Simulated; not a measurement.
# SnSb, r2SCAN: a self-consistent calculation at fixed positions

Program: an electronic-structure code (development build), plane waves with its own PAW datasets. The cell is a known structure type with other elements put in, at an estimated volume, with no exact symmetry. It was generated, and needn't be a real material.

## Input

Lengths are in Å, energies in eV and positions fractional. Keys for the starting density, mixing and convergence are left out.

```yaml
crystal:
  lattice:
    - [-0.10038276, 2.99524578, 3.03240331]
    - [2.95867544, -0.02746639, 2.95948694]
    - [2.9630051, 2.92665907, -0.03179705]
  atoms:
    - { symbol: Sn, position: [0.004563, 0.006933, 0.001199] }
    - { symbol: Sb, position: [0.507821, 0.513271, 0.492143] }
kpoints:
  mp_grid: { grid: [5, 5, 5], shift: [0.0, 0.0, 0.0] }
magnetization:
  spin_polarized: false
scf:
  occupations: { method: fermi_dirac }
  lower_state_search: "off"
hamiltonian:
  pseudopotentials: { kind: paw }
  xc: r2scan
basis:
  ecutwfc: 500
```

## Result

- Free energy: -12537.6463 eV per cell, -6268.8231 eV per atom (its zero depends on the PAW datasets)
- Energy extrapolated to zero smearing: -12537.6309 eV per cell
- Valence electrons: 29
- k-points at the start of the run: 63
- Spin: not polarised

Electrons near each atom are the smooth valence density's integral over a sphere (radii in Å: Sn 1.40, Sb 1.40). The spheres may overlap, only waves up to 11 Å⁻¹ are summed, and the values aren't ionic charges.

| Atom | Electrons |
|---|---|
| Sn 1 | 12.21 |
| Sb 2 | 13.15 |

Long-wave Fourier components of the smooth valence density, as the integral over the cell of the density times exp(-iG·r), in electrons:

| h k l | d, Å | Re | Im |
|---|---|---|---|
| 1 0 0 | 3.556 | -0.82 | 0.23 |
| 0 0 1 | 3.449 | -0.80 | -0.56 |
| 0 1 0 | 3.443 | -0.78 | 0.43 |
| 1 1 1 | 3.401 | -0.80 | 0.10 |
| 1 1 0 | 3.010 | 16.9 | -1.77 |
| 0 1 1 | 3.009 | 17.0 | -0.72 |
| 1 0 1 | 2.973 | 16.9 | -0.29 |
| 1 0 -1 | 2.166 | 12.1 | -0.75 |
| 1 -1 0 | 2.149 | 12.0 | 0.30 |
| 2 1 1 | 2.129 | 11.8 | -1.44 |
| 0 1 -1 | 2.102 | 11.7 | -1.02 |
| 1 2 1 | 2.092 | 11.6 | -1.70 |
| 1 1 2 | 2.082 | 11.6 | -0.69 |
| 1 -1 -1 | 1.848 | -0.60 | 0.18 |

This state isn't known to be the ground state.
